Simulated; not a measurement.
# Se2O6Pb2, r2SCAN: a self-consistent calculation at fixed positions

Program: an electronic-structure code (development build), plane waves with its own PAW datasets. The cell is strained, with displaced atoms. It was generated, and needn't be a real material.

## Input

Lengths are in Å, energies in eV and positions fractional. Keys for the starting density, mixing and convergence are left out.

```yaml
crystal:
  lattice:
    - [4.588477, -0.003107, 0.001625]
    - [-0.003772, 5.506271, -0.004541]
    - [-1.885506, -0.003952, 6.339352]
  atoms:
    - { symbol: Se, position: [0.079154, 0.748576, 0.16373] }
    - { symbol: Se, position: [0.915074, 0.250295, 0.836418] }
    - { symbol: O, position: [0.703597, 0.746282, 0.124043] }
    - { symbol: O, position: [0.293661, 0.237464, 0.871119] }
    - { symbol: Pb, position: [0.633256, 0.25251, 0.302116] }
    - { symbol: Pb, position: [0.360323, 0.751188, 0.701805] }
    - { symbol: O, position: [0.195218, 0.511123, 0.326948] }
    - { symbol: O, position: [0.808339, 0.016363, 0.674769] }
    - { symbol: O, position: [0.799996, 0.491723, 0.669399] }
    - { symbol: O, position: [0.198728, 0.984961, 0.338474] }
kpoints:
  mp_grid: { grid: [4, 3, 3], shift: [0.5, 0.0, 0.5] }
magnetization:
  spin_polarized: false
scf:
  occupations: { method: fermi_dirac }
  lower_state_search: "off"
hamiltonian:
  pseudopotentials: { kind: paw }
  xc: r2scan
basis:
  ecutwfc: 500
```

## Result

- Free energy: -38204.9189 eV per cell, -3820.4919 eV per atom (its zero depends on the PAW datasets)
- Energy extrapolated to zero smearing: -38204.9189 eV per cell
- Valence electrons: 96
- k-points at the start of the run: 18
- Spin: not polarised

Electrons near each atom are the smooth valence density's integral over a sphere (radii in Å: Se 1.40, O 0.95, Pb 1.40). The spheres may overlap, only waves up to 11 Å⁻¹ are summed, and the values aren't ionic charges.

| Atom | Electrons |
|---|---|
| Se 1 | 16.96 |
| Se 2 | 17.02 |
| O 3 | 5.77 |
| O 4 | 5.75 |
| Pb 5 | 11.73 |
| Pb 6 | 11.72 |
| O 7 | 5.79 |
| O 8 | 5.82 |
| O 9 | 5.75 |
| O 10 | 5.74 |

Long-wave Fourier components of the smooth valence density, as the integral over the cell of the density times exp(-iG·r), in electrons:

| h k l | d, Å | Re | Im |
|---|---|---|---|
| 0 0 1 | 6.340 | 4.47 | 0.38 |
| 0 1 0 | 5.506 | 0.04 | 0.06 |
| 1 0 0 | 4.399 | 13.3 | 0.07 |
| 1 0 -1 | 4.220 | 16.6 | 0.30 |
| 0 1 -1 | 4.161 | -11.9 | -0.64 |
| 0 1 1 | 4.154 | 11.9 | 1.20 |
| 1 -1 0 | 3.440 | -16.2 | -1.10 |
| 1 1 0 | 3.434 | 16.2 | -0.35 |
| 1 -1 -1 | 3.351 | 30.0 | 0.59 |
| 1 1 -1 | 3.349 | -31.2 | -0.63 |
| 1 0 1 | 3.211 | 1.39 | 0.57 |
| 0 0 2 | 3.170 | -32.8 | 0.60 |
| 1 0 -2 | 3.010 | -10.7 | 0.39 |
| 1 -1 1 | 2.776 | -17.7 | 0.19 |

This state isn't known to be the ground state.
